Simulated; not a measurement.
# F6FeNb, a composed functional: a self-consistent calculation at fixed positions

Program: an electronic-structure code (development build), plane waves with its own PAW datasets. The cell matches entry 1000244 of the Crystallography Open Database, at 1.031 times its volume per atom.

## Input

Lengths are in Å, energies in eV and positions fractional. Keys for the starting density, mixing and convergence are left out.

```yaml
crystal:
  lattice:
    - [2.72504988, 1.57330686, 4.76409364]
    - [-2.72504988, 1.57330686, 4.76409364]
    - [0.0, -3.14661371, 4.76409364]
  atoms:
    - { symbol: F, position: [0.3557, 0.1713, 0.7379] }
    - { symbol: F, position: [0.7379, 0.3557, 0.1713] }
    - { symbol: F, position: [0.1713, 0.7379, 0.3557] }
    - { symbol: F, position: [0.6443, 0.8287, 0.2621] }
    - { symbol: F, position: [0.2621, 0.6443, 0.8287] }
    - { symbol: F, position: [0.8287, 0.2621, 0.6443] }
    - { symbol: Fe, position: [0.0, 0.0, 0.0] }
    - { symbol: Nb, position: [0.5, 0.5, 0.5] }
kpoints:
  mp_grid: { grid: [4, 4, 4], shift: [0.0, 0.0, 0.0] }
magnetization:
  spin_polarized: false
scf:
  occupations: { method: fermi_dirac, width: 0.1266 }
  lower_state_search: "off"
hamiltonian:
  pseudopotentials: { kind: paw }
  xc: { exchange: rpw86, correlation: lda }
basis:
  ecutwfc: 420
```

## Result

- Free energy: -14123.5903 eV per cell, -1765.4488 eV per atom (its zero depends on the PAW datasets)
- Energy extrapolated to zero smearing: -14123.4395 eV per cell
- Valence electrons: 71
- k-points at the start of the run: 14
- Spin: not polarised

Electrons near each atom are the smooth valence density's integral over a sphere (radii in Å: F 0.96, Fe 1.40, Nb 1.40). The spheres may overlap, only waves up to 11 Å⁻¹ are summed, and the values aren't ionic charges.

| Atom | Electrons |
|---|---|
| F 1 | 6.75 |
| F 2 | 6.75 |
| F 3 | 6.75 |
| F 4 | 6.75 |
| F 5 | 6.75 |
| F 6 | 6.75 |
| Fe 7 | 15.21 |
| Nb 8 | 12.07 |

Long-wave Fourier components of the smooth valence density, as its integral over the cell times exp(-iG·r), in electrons:

| h k l | d, Å | Re | Im |
|---|---|---|---|
| 1 1 1 | 4.764 | 0.70 | 0.00 |
| 0 0 1 | 4.482 | 1.62 | 0.00 |
| 0 1 0 | 4.482 | 1.62 | 0.00 |
| 1 0 0 | 4.482 | 1.62 | 0.00 |
| 0 1 1 | 3.938 | 29.4 | 0.00 |
| 1 0 1 | 3.938 | 29.4 | 0.00 |
| 1 1 0 | 3.938 | 29.4 | 0.00 |
| 1 1 2 | 2.849 | 10.4 | 0.00 |
| 1 2 1 | 2.849 | 10.4 | 0.00 |
| 2 1 1 | 2.849 | 10.4 | 0.00 |
| 0 1 -1 | 2.725 | 3.77 | 0.00 |
| 1 0 -1 | 2.725 | 3.77 | 0.00 |
| 1 -1 0 | 2.725 | 3.77 | 0.00 |
| 1 2 2 | 2.445 | 5.72 | 0.00 |

This state isn't known to be the ground state.
